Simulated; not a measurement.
# Hg2Br2Se2, PBE with spin-orbit coupling: a self-consistent calculation at fixed positions

Program: an electronic-structure code (development build), plane waves with its own PAW datasets. The cell is a known structure type with other elements put in, then strained and with its atoms displaced. It was generated, and needn't be a real material.

## Input

Lengths are in Å, energies in eV and positions fractional. Keys for the starting density, mixing and convergence are left out.

```yaml
crystal:
  lattice:
    - [6.136707, 0.095372, 0.205834]
    - [0.065367, 4.390931, 0.00463]
    - [0.088655, 0.006354, 8.547353]
  atoms:
    - { symbol: Hg, position: [0.043517, 0.258734, 0.201164] }
    - { symbol: Hg, position: [0.962931, 0.75002, 0.798296] }
    - { symbol: Br, position: [0.742314, 0.27374, 0.023279] }
    - { symbol: Br, position: [0.245729, 0.750663, 0.986723] }
    - { symbol: Se, position: [0.363492, 0.219483, 0.356099] }
    - { symbol: Se, position: [0.629861, 0.718454, 0.650168] }
kpoints:
  mp_grid: { grid: [3, 4, 2], shift: [0.0, 0.5, 0.5] }
magnetization:
  noncollinear: true
  spin_orbit: true
scf:
  occupations: { method: fermi_dirac }
hamiltonian:
  pseudopotentials: { kind: paw_fr }
  xc: pbe
basis:
  ecutwfc: 420
```

## Result

- Free energy: -44212.8659 eV per cell, -7368.8110 eV per atom (its zero depends on the PAW datasets)
- Energy extrapolated to zero smearing: -44212.7469 eV per cell
- Valence electrons: 86
- k-points at the start of the run: 12
- Spin: spinor wavefunctions, with every site's spin moment under 0.01 μB

Electrons near each atom are the smooth valence density's integral over a sphere (radii in Å: Hg 1.40, Br 1.40, Se 1.40). The spheres may overlap, only waves up to 11 Å⁻¹ are summed, and the values aren't ionic charges.

| Atom | Electrons |
|---|---|
| Hg 1 | 18.63 |
| Hg 2 | 18.61 |
| Br 3 | 6.08 |
| Br 4 | 6.10 |
| Se 5 | 14.76 |
| Se 6 | 14.73 |

Long-wave Fourier components of the smooth valence density, as its integral over the cell times exp(-iG·r), in electrons:

| h k l | d, Å | Re | Im |
|---|---|---|---|
| 0 0 1 | 8.540 | 5.41 | -0.02 |
| 1 0 0 | 6.132 | 14.5 | -1.07 |
| 1 0 1 | 5.088 | -2.47 | -0.03 |
| 1 0 -1 | 4.881 | 43.1 | 0.65 |
| 0 1 0 | 4.389 | -1.60 | 0.06 |
| 0 0 2 | 4.270 | -23.7 | -0.35 |
| 0 1 1 | 3.905 | -49.6 | -2.55 |
| 0 1 -1 | 3.903 | 47.9 | 3.41 |
| 1 1 0 | 3.622 | -17.8 | -3.74 |
| 1 0 2 | 3.578 | -3.13 | 0.00 |
| 1 -1 0 | 3.519 | 16.5 | -3.85 |
| 1 0 -2 | 3.434 | -31.9 | -0.48 |
| 1 1 1 | 3.366 | 1.90 | 5.21 |
| 1 1 -1 | 3.303 | 27.0 | -1.62 |

A later search on this cell and these settings reached a state 13 meV per atom lower, so the state above isn't the ground state.
